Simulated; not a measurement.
# Si12H12La6, a composed functional: a self-consistent calculation at fixed positions

Program: an electronic-structure code (development build), plane waves with its own PAW datasets. The cell is a slab in vacuum. It was generated, and needn't be a real material.

## Input

Lengths are in Å, energies in eV and positions fractional. Keys for the starting density, mixing and convergence are left out.

```yaml
crystal:
  lattice:
    - [10.646683, 0.0, 0.0]
    - [-0.535462, 4.006651, 0.0]
    - [0.0, 0.0, 19.532879]
  atoms:
    - { symbol: Si, position: [0.779547, 0.340571, 0.138482] }
    - { symbol: Si, position: [0.858713, 0.396123, 0.336578] }
    - { symbol: Si, position: [0.929285, 0.422669, 0.529223] }
    - { symbol: Si, position: [0.368239, 0.639961, 0.192009] }
    - { symbol: Si, position: [0.455903, 0.662793, 0.372564] }
    - { symbol: Si, position: [0.537636, 0.671453, 0.581557] }
    - { symbol: H, position: [0.45301, 0.721283, 0.075723] }
    - { symbol: H, position: [0.547955, 0.746791, 0.264556] }
    - { symbol: H, position: [0.615868, 0.761715, 0.469128] }
    - { symbol: H, position: [0.599989, 0.319631, 0.057148] }
    - { symbol: H, position: [0.684158, 0.30456, 0.255123] }
    - { symbol: H, position: [0.758434, 0.31635, 0.453974] }
    - { symbol: H, position: [0.494006, 0.241021, 0.174304] }
    - { symbol: H, position: [0.583152, 0.25154, 0.360634] }
    - { symbol: H, position: [0.666751, 0.266019, 0.560716] }
    - { symbol: H, position: [0.647854, 0.801486, 0.151974] }
    - { symbol: H, position: [0.719712, 0.838336, 0.351528] }
    - { symbol: H, position: [0.797632, 0.807283, 0.537602] }
    - { symbol: La, position: [0.844147, 0.917442, 0.033523] }
    - { symbol: La, position: [0.931872, 0.970937, 0.222018] }
    - { symbol: La, position: [0.00831, 0.947951, 0.41898] }
    - { symbol: La, position: [0.207785, 0.112533, 0.095763] }
    - { symbol: La, position: [0.293187, 0.09812, 0.289897] }
    - { symbol: La, position: [0.36934, 0.103418, 0.489535] }
    - { symbol: Si, position: [0.993517, 0.457032, 0.122541] }
    - { symbol: Si, position: [0.07548, 0.501408, 0.317572] }
    - { symbol: Si, position: [0.144923, 0.499127, 0.508848] }
    - { symbol: Si, position: [0.075794, 0.537879, 0.004325] }
    - { symbol: Si, position: [0.162656, 0.562423, 0.207011] }
    - { symbol: Si, position: [0.235957, 0.552481, 0.397255] }
kpoints:
  mp_grid: { grid: [2, 5, 1], shift: [0.5, 0.5, 0.0] }
magnetization:
  spin_polarized: false
scf:
  occupations: { method: fermi_dirac }
  lower_state_search: "off"
hamiltonian:
  pseudopotentials: { kind: paw }
  xc:
    exchange: { pbe: { weight: 1.0, kappa: 0.81, mu: 0.2759 } }
    correlation: { pbe: { weight: 1.0, beta: 0.0558 } }
basis:
  ecutwfc: 420
```

## Result

- Free energy: -45791.7528 eV per cell, -1526.3918 eV per atom (its zero depends on the PAW datasets)
- Energy extrapolated to zero smearing: -45791.5031 eV per cell
- Valence electrons: 126
- k-points at the start of the run: 5
- Spin: not polarised

Electrons near each atom are the smooth valence density's integral over a sphere (radii in Å: Si 1.40, H 0.66, La 1.40). The spheres may overlap, only waves up to 11 Å⁻¹ are summed, and the values aren't ionic charges.

| Atom | Electrons |
|---|---|
| Si 1 | 3.26 |
| Si 2 | 3.15 |
| Si 3 | 3.00 |
| Si 4 | 3.28 |
| Si 5 | 3.09 |
| Si 6 | 2.70 |
| H 7 | 0.49 |
| H 8 | 0.48 |
| H 9 | 0.49 |
| H 10 | 0.50 |
| H 11 | 0.47 |
| H 12 | 0.48 |
| H 13 | 0.48 |
| H 14 | 0.48 |
| H 15 | 0.48 |
| H 16 | 0.48 |
| H 17 | 0.48 |
| H 18 | 0.48 |
| La 19 | 8.25 |
| La 20 | 8.39 |
| La 21 | 8.38 |
| La 22 | 8.30 |
| La 23 | 8.44 |
| La 24 | 8.23 |
| Si 25 | 3.78 |
| Si 26 | 3.83 |
| Si 27 | 3.43 |
| Si 28 | 3.14 |
| Si 29 | 3.87 |
| Si 30 | 3.76 |

Long-wave Fourier components of the smooth valence density, as its integral over the cell times exp(-iG·r), in electrons:

| h k l | d, Å | Re | Im |
|---|---|---|---|
| 0 0 1 | 19.533 | -12.8 | -63.3 |
| 1 0 0 | 10.553 | 22.6 | -15.3 |
| 0 0 2 | 9.766 | 13.7 | -6.90 |
| 1 0 1 | 9.284 | -1.70 | -5.55 |
| 1 0 -1 | 9.284 | 21.6 | 24.4 |
| 1 0 2 | 7.168 | 7.72 | 1.47 |
| 1 0 -2 | 7.168 | -3.12 | 3.46 |
| 0 0 3 | 6.511 | -6.92 | -10.5 |
| 1 0 3 | 5.541 | 0.41 | -2.10 |
| 1 0 -3 | 5.541 | 4.63 | 12.2 |
| 2 0 0 | 5.276 | 0.08 | 13.6 |
| 2 0 1 | 5.094 | -0.88 | 0.20 |
| 2 0 -1 | 5.094 | -17.3 | -5.43 |
| 0 0 4 | 4.883 | 8.89 | -7.73 |

This state isn't known to be the ground state.
